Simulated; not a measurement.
# Cu8Sr4Si8, r2SCAN +U: a self-consistent calculation at fixed positions

Program: an electronic-structure code (development build), plane waves with its own PAW datasets. The cell is a crystal's, with a point defect. It was generated, and needn't be a real material.

## Input

Lengths are in Å, energies in eV and positions fractional. Keys for the starting density, mixing and convergence are left out.

```yaml
crystal:
  lattice:
    - [-2.215195, 2.113704, 5.147213]
    - [6.379248, 2.133, 5.027248]
    - [2.234492, 6.20532, -5.082077]
  atoms:
    - { symbol: Cu, position: [0.032131, 0.100731, 0.655419], spin: 1.0 }
    - { symbol: Cu, position: [0.506467, 0.620033, 0.624616], spin: 1.0 }
    - { symbol: Sr, position: [0.49992, 0.133888, 0.1348] }
    - { symbol: Cu, position: [0.990598, 0.62735, 0.135934], spin: 1.0 }
    - { symbol: Cu, position: [0.012707, 0.364125, 0.888173], spin: 1.0 }
    - { symbol: Cu, position: [0.480726, 0.874102, 0.874537], spin: 1.0 }
    - { symbol: Cu, position: [0.490628, 0.367343, 0.370317], spin: 1.0 }
    - { symbol: Cu, position: [0.999997, 0.877544, 0.373271], spin: 1.0 }
    - { symbol: Si, position: [0.883428, 0.181512, 0.327344] }
    - { symbol: Si, position: [0.400628, 0.696195, 0.308058] }
    - { symbol: Si, position: [0.363453, 0.205708, 0.804274] }
    - { symbol: Si, position: [0.885038, 0.662084, 0.811987] }
    - { symbol: Si, position: [0.131119, 0.297878, 0.204473] }
    - { symbol: Si, position: [0.609836, 0.81552, 0.180291] }
    - { symbol: Si, position: [0.588716, 0.309935, 0.682185] }
    - { symbol: Si, position: [0.104625, 0.813991, 0.683876] }
    - { symbol: Cu, position: [0.012028, 0.998412, 0.021344], spin: 1.0 }
    - { symbol: Sr, position: [0.486233, 0.527227, 0.993376] }
    - { symbol: Sr, position: [0.498757, 7.0e-05, 0.516089] }
    - { symbol: Sr, position: [0.996759, 0.487742, 0.503433] }
kpoints:
  mp_grid: { grid: [4, 3, 3], shift: [0.5, 0.5, 0.0] }
magnetization:
  spin_polarized: true
scf:
  occupations: { method: fermi_dirac }
hamiltonian:
  pseudopotentials: { kind: paw }
  xc: r2scan
  hubbard: { projectors: atomic, sites: [{ species: Cu, l: d, u_eff: 1.25 }] }
basis:
  ecutwfc: 500
```

## Result

- Free energy: -72379.9067 eV per cell, -3618.9953 eV per atom (its zero depends on the PAW datasets)
- Energy extrapolated to zero smearing: -72379.7890 eV per cell
- Valence electrons: 224
- k-points at the start of the run: 18
- Spin: collinear, with every site's spin moment under 0.01 μB

Electrons near each atom are the smooth valence density's integral over a sphere (radii in Å: Cu 1.40, Sr 1.40, Si 1.40). The spheres may overlap, only waves up to 11 Å⁻¹ are summed, and the values aren't ionic charges.

| Atom | Electrons |
|---|---|
| Cu 1 | 18.67 |
| Cu 2 | 18.63 |
| Sr 3 | 8.68 |
| Cu 4 | 18.50 |
| Cu 5 | 18.68 |
| Cu 6 | 18.62 |
| Cu 7 | 18.73 |
| Cu 8 | 18.64 |
| Si 9 | 3.51 |
| Si 10 | 3.37 |
| Si 11 | 3.59 |
| Si 12 | 3.34 |
| Si 13 | 3.52 |
| Si 14 | 3.60 |
| Si 15 | 3.37 |
| Si 16 | 3.40 |
| Cu 17 | 17.97 |
| Sr 18 | 8.11 |
| Sr 19 | 8.12 |
| Sr 20 | 8.10 |

Long-wave Fourier components of the smooth valence density, as the integral over the cell of the density times exp(-iG·r), in electrons:

| h k l | d, Å | Re | Im |
|---|---|---|---|
| 0 1 0 | 7.840 | 5.76 | 7.21 |
| 0 0 1 | 7.661 | 4.80 | 5.08 |
| 0 1 1 | 5.991 | 9.71 | 9.36 |
| 1 0 -1 | 5.406 | 14.3 | 7.31 |
| 1 1 0 | 5.305 | 15.3 | -10.9 |
| 1 0 0 | 5.217 | 19.0 | -8.60 |
| 1 1 -1 | 5.099 | -86.5 | -6.54 |
| 0 1 -1 | 5.080 | 0.75 | -2.45 |
| 1 -1 -1 | 3.999 | 21.1 | 12.8 |
| 0 2 0 | 3.920 | 24.2 | 9.54 |
| 1 0 -2 | 3.899 | 3.47 | 11.5 |
| 1 1 1 | 3.872 | 29.9 | -14.2 |
| 1 2 0 | 3.867 | 18.3 | -7.93 |
| 0 0 2 | 3.830 | 15.1 | 5.92 |

This state isn't known to be the ground state.
